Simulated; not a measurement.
# Rb3Au3Sb2, r2SCAN: a self-consistent calculation at fixed positions

Program: an electronic-structure code (development build), plane waves with its own PAW datasets. The cell is strained, with displaced atoms. It was generated, and needn't be a real material.

## Input

Lengths are in Å, energies in eV and positions fractional. Keys for the starting density, mixing and convergence are left out.

```yaml
crystal:
  lattice:
    - [3.264092, 5.680438, 0.006073]
    - [-3.268239, 5.682832, -0.006531]
    - [-3.252713, 1.894776, 7.296557]
  atoms:
    - { symbol: Rb, position: [0.530675, 0.006759, 0.51751] }
    - { symbol: Rb, position: [0.066671, 0.875278, 0.235064] }
    - { symbol: Rb, position: [0.870997, 0.185641, 0.735325] }
    - { symbol: Au, position: [0.496932, 0.496539, 0.996721] }
    - { symbol: Au, position: [0.004005, 0.523751, 0.979457] }
    - { symbol: Au, position: [0.492413, 0.005269, 0.993775] }
    - { symbol: Sb, position: [0.217423, 0.507614, 0.744244] }
    - { symbol: Sb, position: [0.728471, 0.489281, 0.278285] }
kpoints:
  mp_grid: { grid: [4, 4, 3], shift: [0.5, 0.0, 0.5] }
magnetization:
  spin_polarized: false
scf:
  occupations: { method: fermi_dirac }
  lower_state_search: "off"
hamiltonian:
  pseudopotentials: { kind: paw }
  xc: r2scan
basis:
  ecutwfc: 500
```

## Result

- Free energy: -62326.3609 eV per cell, -7790.7951 eV per atom (its zero depends on the PAW datasets)
- Energy extrapolated to zero smearing: -62326.3608 eV per cell
- Valence electrons: 114
- k-points at the start of the run: 24
- Spin: not polarised

Electrons near each atom are the smooth valence density's integral over a sphere (radii in Å: Rb 1.40, Au 1.40, Sb 1.40). The spheres may overlap, only waves up to 11 Å⁻¹ are summed, and the values aren't ionic charges.

| Atom | Electrons |
|---|---|
| Rb 1 | 7.45 |
| Rb 2 | 7.47 |
| Rb 3 | 7.48 |
| Au 4 | 17.81 |
| Au 5 | 17.92 |
| Au 6 | 17.83 |
| Sb 7 | 13.36 |
| Sb 8 | 13.14 |

Long-wave Fourier components of the smooth valence density, as its integral over the cell times exp(-iG·r), in electrons:

| h k l | d, Å | Re | Im |
|---|---|---|---|
| 0 0 1 | 7.303 | 41.8 | 4.27 |
| 1 1 0 | 5.500 | -9.38 | 4.97 |
| 1 0 0 | 5.486 | -11.2 | 2.14 |
| 0 1 1 | 5.480 | -10.6 | -0.38 |
| 1 1 1 | 5.043 | -29.5 | -3.56 |
| 0 1 0 | 5.039 | -26.5 | -0.40 |
| 1 0 -1 | 5.023 | -25.9 | -8.09 |
| 1 1 -1 | 3.943 | 8.76 | 9.94 |
| 1 0 1 | 3.943 | 6.14 | -1.64 |
| 0 1 2 | 3.931 | 6.12 | -6.03 |
| 0 0 2 | 3.651 | 15.2 | 5.02 |
| 0 1 -1 | 3.472 | -21.9 | 4.85 |
| 1 1 2 | 3.470 | -22.5 | -0.69 |
| 1 0 -2 | 3.460 | -23.0 | -2.12 |

This state isn't known to be the ground state.
